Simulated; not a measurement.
# Se8Nb5Rb, r2SCAN: a self-consistent calculation at fixed positions

Program: an electronic-structure code (development build), plane waves with its own PAW datasets. The cell is a known structure type with other elements put in, then strained and with its atoms displaced. It was generated, and needn't be a real material.

## Input

Lengths are in Å, energies in eV and positions fractional. Keys for the starting density, mixing and convergence are left out.

```yaml
crystal:
  lattice:
    - [0.016813, 3.85091, 0.017228]
    - [10.105013, -1.88172, -0.062409]
    - [2.504212, -0.030843, -9.243762]
  atoms:
    - { symbol: Se, position: [0.954709, 0.828937, 0.675888] }
    - { symbol: Se, position: [0.153753, 0.14281, 0.323308] }
    - { symbol: Nb, position: [0.795084, 0.581929, 0.834116] }
    - { symbol: Nb, position: [0.206239, 0.395423, 0.181801] }
    - { symbol: Se, position: [0.639387, 0.332173, 0.997219] }
    - { symbol: Se, position: [0.312448, 0.662424, 0.990291] }
    - { symbol: Nb, position: [0.162476, 0.302464, 0.531324] }
    - { symbol: Nb, position: [0.796133, 0.696791, 0.484283] }
    - { symbol: Se, position: [0.600083, 0.158553, 0.659009] }
    - { symbol: Se, position: [0.421151, 0.842892, 0.325098] }
    - { symbol: Se, position: [0.310225, 0.5238, 0.683113] }
    - { symbol: Se, position: [0.795886, 0.474065, 0.355748] }
    - { symbol: Nb, position: [0.47956, 0.021534, 0.507389] }
    - { symbol: Rb, position: [0.957813, 0.978453, 0.018762] }
kpoints:
  mp_grid: { grid: [5, 2, 2], shift: [0.0, 0.0, 0.5] }
magnetization:
  spin_polarized: false
scf:
  occupations: { method: fermi_dirac }
  lower_state_search: "off"
hamiltonian:
  pseudopotentials: { kind: paw }
  xc: r2scan
total_charge: -1
basis:
  ecutwfc: 500
```

## Result

- Free energy: -69920.6348 eV per cell, -4994.3311 eV per atom (its zero depends on the PAW datasets)
- Energy extrapolated to zero smearing: -69920.4257 eV per cell
- Valence electrons: 203
- k-points at the start of the run: 10
- Spin: not polarised

Electrons near each atom are the smooth valence density's integral over a sphere (radii in Å: Se 1.40, Nb 1.40, Rb 1.40). The spheres may overlap, only waves up to 11 Å⁻¹ are summed, and the values aren't ionic charges.

| Atom | Electrons |
|---|---|
| Se 1 | 15.22 |
| Se 2 | 15.28 |
| Nb 3 | 11.38 |
| Nb 4 | 11.11 |
| Se 5 | 15.10 |
| Se 6 | 15.11 |
| Nb 7 | 11.25 |
| Nb 8 | 11.20 |
| Se 9 | 15.53 |
| Se 10 | 15.18 |
| Se 11 | 15.28 |
| Se 12 | 15.17 |
| Nb 13 | 11.47 |
| Rb 14 | 7.45 |

Long-wave Fourier components of the smooth valence density, as its integral over the cell times exp(-iG·r), in electrons:

| h k l | d, Å | Re | Im |
|---|---|---|---|
| 0 1 0 | 9.747 | -20.2 | -1.02 |
| 0 0 1 | 9.230 | -30.6 | 2.52 |
| 0 1 1 | 7.824 | -34.0 | -2.96 |
| 0 1 -1 | 5.956 | -7.95 | 8.71 |
| 0 2 1 | 4.880 | 20.7 | 2.91 |
| 0 2 0 | 4.873 | -1.32 | -1.82 |
| 0 1 2 | 4.682 | -12.0 | -8.73 |
| 0 0 2 | 4.615 | 7.58 | 0.70 |
| 0 2 2 | 3.912 | -7.00 | 4.36 |
| 0 2 -1 | 3.901 | -20.9 | 5.42 |
| 0 1 -2 | 3.798 | 10.5 | 3.60 |
| 1 0 0 | 3.785 | -7.68 | -5.70 |
| 1 -1 0 | 3.770 | -1.42 | -9.23 |
| 1 -1 -1 | 3.566 | -12.1 | 3.57 |

This state isn't known to be the ground state.
